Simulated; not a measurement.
# PCa3Br3, r2SCAN: a self-consistent calculation at fixed positions

Program: an electronic-structure code (development build), plane waves with its own PAW datasets. The cell is a known structure type with other elements put in, then strained and with its atoms displaced. It was generated, and needn't be a real material.

## Input

Lengths are in Å, energies in eV and positions fractional. Keys for the starting density, mixing and convergence are left out.

```yaml
crystal:
  lattice:
    - [5.829666, 0.007437, -0.029343]
    - [0.007437, 5.805862, -0.030306]
    - [-0.029343, -0.030306, 5.799356]
  atoms:
    - { symbol: P, position: [0.992591, 0.007347, 0.971684] }
    - { symbol: Ca, position: [0.529248, 0.952175, 0.95336] }
    - { symbol: Ca, position: [0.001897, 0.479834, 0.998775] }
    - { symbol: Ca, position: [0.998781, 0.018705, 0.463547] }
    - { symbol: Br, position: [0.038462, 0.475613, 0.512485] }
    - { symbol: Br, position: [0.506411, 0.961605, 0.467915] }
    - { symbol: Br, position: [0.490646, 0.515758, 0.050134] }
kpoints:
  mp_grid: { grid: [3, 3, 3], shift: [0.0, 0.5, 0.0] }
magnetization:
  spin_polarized: false
scf:
  occupations: { method: fermi_dirac }
  lower_state_search: "off"
hamiltonian:
  pseudopotentials: { kind: paw }
  xc: r2scan
total_charge: -1
basis:
  ecutwfc: 500
```

## Result

- Free energy: -14608.3107 eV per cell, -2086.9015 eV per atom (its zero depends on the PAW datasets)
- Energy extrapolated to zero smearing: -14608.2849 eV per cell
- Valence electrons: 57
- k-points at the start of the run: 14
- Spin: not polarised

Electrons near each atom are the smooth valence density's integral over a sphere (radii in Å: P 1.39, Ca 1.40, Br 1.40). The spheres may overlap, only waves up to 11 Å⁻¹ are summed, and the values aren't ionic charges.

| Atom | Electrons |
|---|---|
| P 1 | 4.58 |
| Ca 2 | 8.58 |
| Ca 3 | 8.54 |
| Ca 4 | 8.55 |
| Br 5 | 6.24 |
| Br 6 | 6.23 |
| Br 7 | 6.25 |

Long-wave Fourier components of the smooth valence density, as its integral over the cell times exp(-iG·r), in electrons:

| h k l | d, Å | Re | Im |
|---|---|---|---|
| 1 0 0 | 5.829 | 6.77 | 0.21 |
| 0 1 0 | 5.806 | 6.33 | 1.28 |
| 0 0 1 | 5.799 | 6.41 | -1.11 |
| 1 0 -1 | 4.132 | -7.03 | 2.23 |
| 0 1 -1 | 4.124 | -7.79 | 0.83 |
| 1 1 0 | 4.119 | -8.00 | -3.07 |
| 1 -1 0 | 4.109 | -6.87 | 9.09 |
| 1 0 1 | 4.091 | -7.67 | 1.51 |
| 0 1 1 | 4.082 | -8.46 | 2.88 |
| 1 1 -1 | 3.381 | -5.18 | 2.98 |
| 1 -1 1 | 3.353 | -5.54 | -1.93 |
| 1 -1 -1 | 3.352 | -4.68 | 4.56 |
| 1 1 1 | 3.335 | -5.59 | -3.93 |
| 2 0 0 | 2.915 | 25.7 | -2.98 |

This state isn't known to be the ground state.
